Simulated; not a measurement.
# ZnCrS6Sr2, PBE: a self-consistent calculation at fixed positions

Program: an electronic-structure code (development build), plane waves with its own PAW datasets. The cell is a known structure type with other elements put in, at an estimated volume. It was generated, and needn't be a real material.

## Input

Lengths are in Å, energies in eV and positions fractional. Keys for the starting density, mixing and convergence are left out.

```yaml
crystal:
  lattice:
    - [0.0, 4.689009, 4.689009]
    - [4.689009, 0.0, 4.689009]
    - [4.689009, 4.689009, 0.0]
  atoms:
    - { symbol: Zn, position: [0.5, 0.5, 0.5] }
    - { symbol: Cr, position: [0.0, 0.0, 0.0] }
    - { symbol: S, position: [0.725, 0.275, 0.275] }
    - { symbol: S, position: [0.275, 0.725, 0.275] }
    - { symbol: S, position: [0.275, 0.725, 0.725] }
    - { symbol: S, position: [0.725, 0.275, 0.725] }
    - { symbol: S, position: [0.275, 0.275, 0.725] }
    - { symbol: S, position: [0.725, 0.725, 0.275] }
    - { symbol: Sr, position: [0.25, 0.25, 0.25] }
    - { symbol: Sr, position: [0.75, 0.75, 0.75] }
kpoints:
  mp_grid: { grid: [4, 4, 4], shift: [0.0, 0.0, 0.0] }
magnetization:
  spin_polarized: false
scf:
  occupations: { method: cold, width: 0.0303 }
  lower_state_search: "off"
hamiltonian:
  pseudopotentials: { kind: paw }
  xc: pbe
basis:
  ecutwfc: 420
```

## Result

- Free energy: -19200.9701 eV per cell, -1920.0970 eV per atom (its zero depends on the PAW datasets)
- Energy extrapolated to zero smearing: -19200.9709 eV per cell
- Valence electrons: 82
- k-points at the start of the run: 8
- Spin: not polarised

Electrons near each atom are the smooth valence density's integral over a sphere (radii in Å: Zn 1.40, Cr 1.40, S 1.32, Sr 1.40). The spheres may overlap, only waves up to 11 Å⁻¹ are summed, and the values aren't ionic charges.

| Atom | Electrons |
|---|---|
| Zn 1 | 13.05 |
| Cr 2 | 12.93 |
| S 3 | 5.39 |
| S 4 | 5.39 |
| S 5 | 5.39 |
| S 6 | 5.39 |
| S 7 | 5.39 |
| S 8 | 5.39 |
| Sr 9 | 7.93 |
| Sr 10 | 7.93 |

Long-wave Fourier components of the smooth valence density, as its integral over the cell times exp(-iG·r), in electrons:

| h k l | d, Å | Re | Im |
|---|---|---|---|
| 0 0 1 | 5.414 | -2.80 | 0.00 |
| 0 1 0 | 5.414 | -2.80 | 0.00 |
| 1 0 0 | 5.414 | -2.80 | 0.00 |
| 1 1 1 | 5.414 | -2.80 | 0.00 |
| 0 1 1 | 4.689 | 17.0 | 0.00 |
| 1 0 1 | 4.689 | 17.0 | 0.00 |
| 1 1 0 | 4.689 | 17.0 | 0.00 |
| 0 1 -1 | 3.316 | 23.2 | 0.00 |
| 1 0 -1 | 3.316 | 23.2 | 0.00 |
| 1 1 2 | 3.316 | 23.2 | 0.00 |
| 1 -1 0 | 3.316 | 23.2 | 0.00 |
| 1 2 1 | 3.316 | 23.2 | 0.00 |
| 2 1 1 | 3.316 | 23.2 | 0.00 |
| 0 1 2 | 2.828 | 1.47 | 0.00 |

This state isn't known to be the ground state.
